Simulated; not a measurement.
# CoO, PBE +U: a self-consistent calculation at fixed positions

Program: an electronic-structure code (development build), plane waves with its own PAW datasets. The cell is a known structure type with other elements put in, at an estimated volume. It was generated, and needn't be a real material.

## Input

Lengths are in Å, energies in eV and positions fractional. Keys for the starting density, mixing and convergence are left out.

```yaml
crystal:
  lattice:
    - [0.0, 2.14098607, 2.14098607]
    - [2.14098607, 0.0, 2.14098607]
    - [2.14098607, 2.14098607, 0.0]
  atoms:
    - { symbol: Co, position: [0.0, 0.0, 0.0], spin: 3.0 }
    - { symbol: O, position: [0.5, 0.5, 0.5] }
kpoints:
  mp_grid: { grid: [7, 7, 7], shift: [0.0, 0.0, 0.0] }
magnetization:
  spin_polarized: true
scf:
  occupations: { method: gaussian, width: 0.0793 }
hamiltonian:
  pseudopotentials: { kind: paw }
  xc: pbe
  hubbard:
    projectors: all-electron-ortho-atomic
    sites: [{ species: Co, l: d, u_eff: 3.48 }]
basis:
  ecutwfc: 420
```

## Result

- Free energy: -5691.3804 eV per cell, -2845.6902 eV per atom (its zero depends on the PAW datasets)
- Energy extrapolated to zero smearing: -5691.3804 eV per cell
- Valence electrons: 23
- k-points at the start of the run: 172 (the crystal's symmetry wasn't imposed)
- Spin: collinear
- Total spin moment of the cell: about 3.0 μB

Electrons near each atom are the smooth valence density's integral over a sphere (radii in Å: Co 1.39, O 0.95). The spheres may overlap, only waves up to 11 Å⁻¹ are summed, and the values aren't ionic charges. The spin moments are the program's own, from other spheres that don't overlap.

| Atom | Electrons | Spin moment, μB |
|---|---|---|
| Co 1 | 16.46 | 2.61 |
| O 2 | 5.75 | 0.22 |

Eigenvalues of the Hubbard occupation matrices (spin up; spin down):

- Co 1 3d: 1.00 1.00 1.00 1.00 1.00; 0.05 0.13 0.13 0.99 0.99

Long-wave Fourier components of the smooth valence density, as its integral over the cell times exp(-iG·r), in electrons:

| h k l | d, Å | Re | Im |
|---|---|---|---|
| 0 0 1 | 2.472 | 7.31 | 0.00 |
| 0 1 0 | 2.472 | 7.36 | 0.00 |
| 1 0 0 | 2.472 | 7.31 | 0.00 |
| 1 1 1 | 2.472 | 7.31 | 0.00 |
| 0 1 1 | 2.141 | 13.4 | 0.00 |
| 1 0 1 | 2.141 | 13.4 | 0.00 |
| 1 1 0 | 2.141 | 13.4 | 0.00 |
| 0 1 -1 | 1.514 | 9.15 | 0.00 |
| 1 0 -1 | 1.514 | 8.97 | 0.00 |
| 1 1 2 | 1.514 | 8.97 | 0.00 |
| 1 2 1 | 1.514 | 9.15 | 0.00 |
| 1 -1 0 | 1.514 | 9.15 | 0.00 |
| 2 1 1 | 1.514 | 8.97 | 0.00 |
| 0 1 2 | 1.291 | 4.47 | 0.00 |

This state isn't known to be the ground state.
